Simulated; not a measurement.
# AgAlS2, PBE: a self-consistent calculation at fixed positions

Program: an electronic-structure code (development build), plane waves with its own PAW datasets. The cell matches entry 7209296 of the Crystallography Open Database, at 1.031 times its volume per atom.

## Input

Lengths are in Å, energies in eV and positions fractional. Keys for the starting density, mixing and convergence are left out.

```yaml
crystal:
  lattice:
    - [3.535638, 0.0, 0.0]
    - [-1.767819, 3.061953, 0.0]
    - [0.0, 0.0, 6.909646]
  atoms:
    - { symbol: Ag, position: [0.3333, 0.6667, 0.545] }
    - { symbol: Al, position: [0.0, 0.0, 0.0] }
    - { symbol: S, position: [0.3333, 0.6667, 0.186] }
    - { symbol: S, position: [0.6667, 0.3333, 0.814] }
kpoints:
  mp_grid: { grid: [6, 6, 3], shift: [0.0, 0.0, 0.5] }
magnetization:
  spin_polarized: false
scf:
  occupations: { method: fermi_dirac, width: 0.0228 }
  lower_state_search: "off"
hamiltonian:
  pseudopotentials: { kind: paw }
  xc: pbe
basis:
  ecutwfc: 420
```

## Result

- Free energy: -9934.9082 eV per cell, -2483.7271 eV per atom (its zero depends on the PAW datasets)
- Energy extrapolated to zero smearing: -9934.9082 eV per cell
- Valence electrons: 34
- k-points at the start of the run: 34
- Spin: not polarised

Electrons near each atom are the smooth valence density's integral over a sphere (radii in Å: Ag 1.40, Al 1.40, S 1.32). The spheres may overlap, only waves up to 11 Å⁻¹ are summed, and the values aren't ionic charges.

| Atom | Electrons |
|---|---|
| Ag 1 | 17.93 |
| Al 2 | 2.35 |
| S 3 | 5.47 |
| S 4 | 5.48 |

Long-wave Fourier components of the smooth valence density, as the integral over the cell of the density times exp(-iG·r), in electrons:

| h k l | d, Å | Re | Im |
|---|---|---|---|
| 0 0 1 | 6.910 | -10.5 | 4.81 |
| 0 0 2 | 3.455 | 7.93 | -7.43 |
| 0 1 0 | 3.062 | -8.64 | 11.1 |
| 1 0 0 | 3.062 | -8.64 | -11.1 |
| 1 -1 0 | 3.062 | -8.66 | 11.1 |
| 0 1 1 | 2.799 | 5.97 | -11.7 |
| 0 1 -1 | 2.799 | 4.33 | -8.29 |
| 1 0 1 | 2.799 | 4.33 | 8.29 |
| 1 0 -1 | 2.799 | 5.97 | 11.7 |
| 1 -1 1 | 2.799 | 5.97 | -11.6 |
| 1 -1 -1 | 2.799 | 4.34 | -8.29 |
| 0 0 3 | 2.303 | -9.33 | 7.47 |
| 0 1 2 | 2.292 | 3.13 | 9.95 |
| 0 1 -2 | 2.292 | -9.69 | 4.63 |

This state isn't known to be the ground state.
